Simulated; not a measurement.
# Ga4Na4P8K8, r2SCAN: a self-consistent calculation at fixed positions

Program: an electronic-structure code (development build), plane waves with its own PAW datasets. The cell is strained, with displaced atoms. It was generated, and needn't be a real material.

## Input

Lengths are in Å, energies in eV and positions fractional. Keys for the starting density, mixing and convergence are left out.

```yaml
crystal:
  lattice:
    - [-3.347466, -8.198398, 9.780698]
    - [6.77664, 0.138399, 0.13257]
    - [3.604105, 7.678, 2.955936]
  atoms:
    - { symbol: Ga, position: [0.371806, 0.497751, 0.381962] }
    - { symbol: Ga, position: [0.87966, 0.502139, 0.871602] }
    - { symbol: Ga, position: [0.133757, 0.507973, 0.12053] }
    - { symbol: Ga, position: [0.614312, 0.527484, 0.617124] }
    - { symbol: Na, position: [0.126432, 0.008137, 0.1241] }
    - { symbol: Na, position: [0.634762, 0.994501, 0.650865] }
    - { symbol: Na, position: [0.378164, 0.002103, 0.367765] }
    - { symbol: Na, position: [0.877762, 0.008199, 0.858718] }
    - { symbol: P, position: [0.197063, 0.612302, 0.373594] }
    - { symbol: P, position: [0.705876, 0.576313, 0.89474] }
    - { symbol: P, position: [0.301956, 0.380538, 0.121398] }
    - { symbol: P, position: [0.780752, 0.380973, 0.616551] }
    - { symbol: P, position: [0.052086, 0.758199, 0.857518] }
    - { symbol: P, position: [0.535855, 0.784665, 0.360873] }
    - { symbol: P, position: [0.475841, 0.225873, 0.639966] }
    - { symbol: P, position: [0.946845, 0.188378, 0.163313] }
    - { symbol: K, position: [0.083853, 0.395698, 0.743989] }
    - { symbol: K, position: [0.575052, 0.417527, 0.215231] }
    - { symbol: K, position: [0.406826, 0.6199, 0.753628] }
    - { symbol: K, position: [0.898939, 0.575233, 0.254335] }
    - { symbol: K, position: [0.165537, 0.066033, 0.523304] }
    - { symbol: K, position: [0.64577, 0.047662, 0.00467] }
    - { symbol: K, position: [0.340016, 0.945875, 0.986026] }
    - { symbol: K, position: [0.848506, 0.941327, 0.478812] }
kpoints:
  mp_grid: { grid: [2, 3, 3], shift: [0.0, 0.5, 0.5] }
magnetization:
  spin_polarized: false
scf:
  occupations: { method: fermi_dirac }
  lower_state_search: "off"
hamiltonian:
  pseudopotentials: { kind: paw }
  xc: r2scan
basis:
  ecutwfc: 500
```

## Result

- Free energy: -39540.8648 eV per cell, -1647.5360 eV per atom (its zero depends on the PAW datasets)
- Energy extrapolated to zero smearing: -39540.8643 eV per cell
- Valence electrons: 200
- k-points at the start of the run: 10
- Spin: not polarised

Electrons near each atom are the smooth valence density's integral over a sphere (radii in Å: Ga 1.40, Na 1.40, P 1.39, K 1.40). The spheres may overlap, only waves up to 11 Å⁻¹ are summed, and the values aren't ionic charges.

| Atom | Electrons |
|---|---|
| Ga 1 | 12.00 |
| Ga 2 | 11.93 |
| Ga 3 | 12.05 |
| Ga 4 | 12.22 |
| Na 5 | 8.30 |
| Na 6 | 8.34 |
| Na 7 | 8.34 |
| Na 8 | 8.29 |
| P 9 | 4.41 |
| P 10 | 4.43 |
| P 11 | 4.42 |
| P 12 | 4.39 |
| P 13 | 4.51 |
| P 14 | 4.53 |
| P 15 | 4.51 |
| P 16 | 4.30 |
| K 17 | 7.83 |
| K 18 | 7.82 |
| K 19 | 7.82 |
| K 20 | 7.83 |
| K 21 | 7.83 |
| K 22 | 7.84 |
| K 23 | 7.82 |
| K 24 | 7.83 |

Long-wave Fourier components of the smooth valence density, as the integral over the cell of the density times exp(-iG·r), in electrons:

| h k l | d, Å | Re | Im |
|---|---|---|---|
| 1 0 0 | 12.089 | -1.98 | -1.42 |
| 1 0 -1 | 7.715 | 57.7 | -0.91 |
| 0 0 1 | 7.698 | 1.17 | 1.38 |
| 1 -1 -1 | 6.297 | -22.1 | -0.64 |
| 0 1 0 | 6.104 | -20.1 | 1.24 |
| 2 0 0 | 6.045 | 2.25 | 0.62 |
| 0 1 1 | 5.965 | -1.28 | 0.47 |
| 2 0 -1 | 5.735 | -4.02 | -4.51 |
| 1 0 1 | 5.713 | -2.81 | 0.47 |
| 1 -1 0 | 5.691 | 0.82 | 2.85 |
| 2 -1 -1 | 5.269 | -0.23 | 1.62 |
| 1 1 0 | 5.234 | 0.13 | -2.18 |
| 1 1 1 | 4.731 | -3.02 | 0.36 |
| 2 -1 0 | 4.537 | -0.49 | 0.28 |

This state isn't known to be the ground state.
